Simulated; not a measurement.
# C2As2Ge2, r2SCAN0: a self-consistent calculation at fixed positions

Program: an electronic-structure code (development build), plane waves with its own PAW datasets. The cell is a known structure type with other elements put in, then strained and with its atoms displaced. It was generated, and needn't be a real material.

## Input

Lengths are in Å, energies in eV and positions fractional. Keys for the starting density, mixing and convergence are left out.

```yaml
crystal:
  lattice:
    - [3.404699, 0.034791, -0.013434]
    - [-1.67222, 2.93696, 0.016204]
    - [-0.042054, 0.034295, 10.620146]
  atoms:
    - { symbol: C, position: [0.344923, 0.691094, 0.005908] }
    - { symbol: C, position: [0.692891, 0.385758, 0.493178] }
    - { symbol: As, position: [0.339511, 0.70952, 0.663444] }
    - { symbol: As, position: [0.656903, 0.335989, 0.164595] }
    - { symbol: Ge, position: [0.940445, 0.999949, 0.273952] }
    - { symbol: Ge, position: [0.034118, 0.98075, 0.776787] }
kpoints:
  mp_grid: { grid: [4, 4, 1], shift: [0, 0, 0] }
magnetization:
  spin_polarized: false
scf:
  occupations: { method: fermi_dirac, width: 0.0847 }
hamiltonian:
  pseudopotentials: { kind: paw }
  xc: r2scan0
basis:
  ecutwfc: 500
```

## Result

The hybrid ran on the mesh above. Its free energy and density were then corrected to a 6×6×2 mesh, by adding the change that an r2SCAN run showed between the two meshes.

- Free energy: -18818.3388 eV per cell, -3136.3898 eV per atom (its zero depends on the PAW datasets)
- Valence electrons: 66
- k-points at the start of the run: 10
- Spin: not polarised

Electrons near each atom are the smooth valence density's integral over a sphere (radii in Å: C 1.06, As 1.40, Ge 1.40). The spheres may overlap, only waves up to 11 Å⁻¹ are summed, and the values aren't ionic charges.

| Atom | Electrons |
|---|---|
| C 1 | 2.99 |
| C 2 | 2.95 |
| As 3 | 14.45 |
| As 4 | 14.47 |
| Ge 5 | 13.26 |
| Ge 6 | 13.25 |

Long-wave Fourier components of the smooth valence density, as its integral over the cell times exp(-iG·r), in electrons:

| h k l | d, Å | Re | Im |
|---|---|---|---|
| 0 0 1 | 10.620 | 0.15 | -0.39 |
| 0 0 2 | 5.310 | -28.5 | -15.1 |
| 0 0 3 | 3.540 | -0.51 | -0.09 |
| 1 0 0 | 2.976 | 5.54 | 1.56 |
| 0 1 0 | 2.954 | 9.10 | 2.84 |
| 1 -1 0 | 2.924 | 4.90 | -1.60 |
| 1 0 -1 | 2.868 | -19.7 | 3.29 |
| 1 0 1 | 2.863 | 19.2 | 4.58 |
| 0 1 1 | 2.851 | -16.7 | -3.50 |
| 0 1 -1 | 2.841 | 15.9 | -7.91 |
| 1 -1 -1 | 2.826 | 8.22 | -3.69 |
| 1 -1 1 | 2.812 | -6.15 | -7.51 |
| 0 0 4 | 2.655 | 7.77 | 4.97 |
| 1 0 -2 | 2.600 | -12.2 | -15.1 |

This state isn't known to be the ground state.
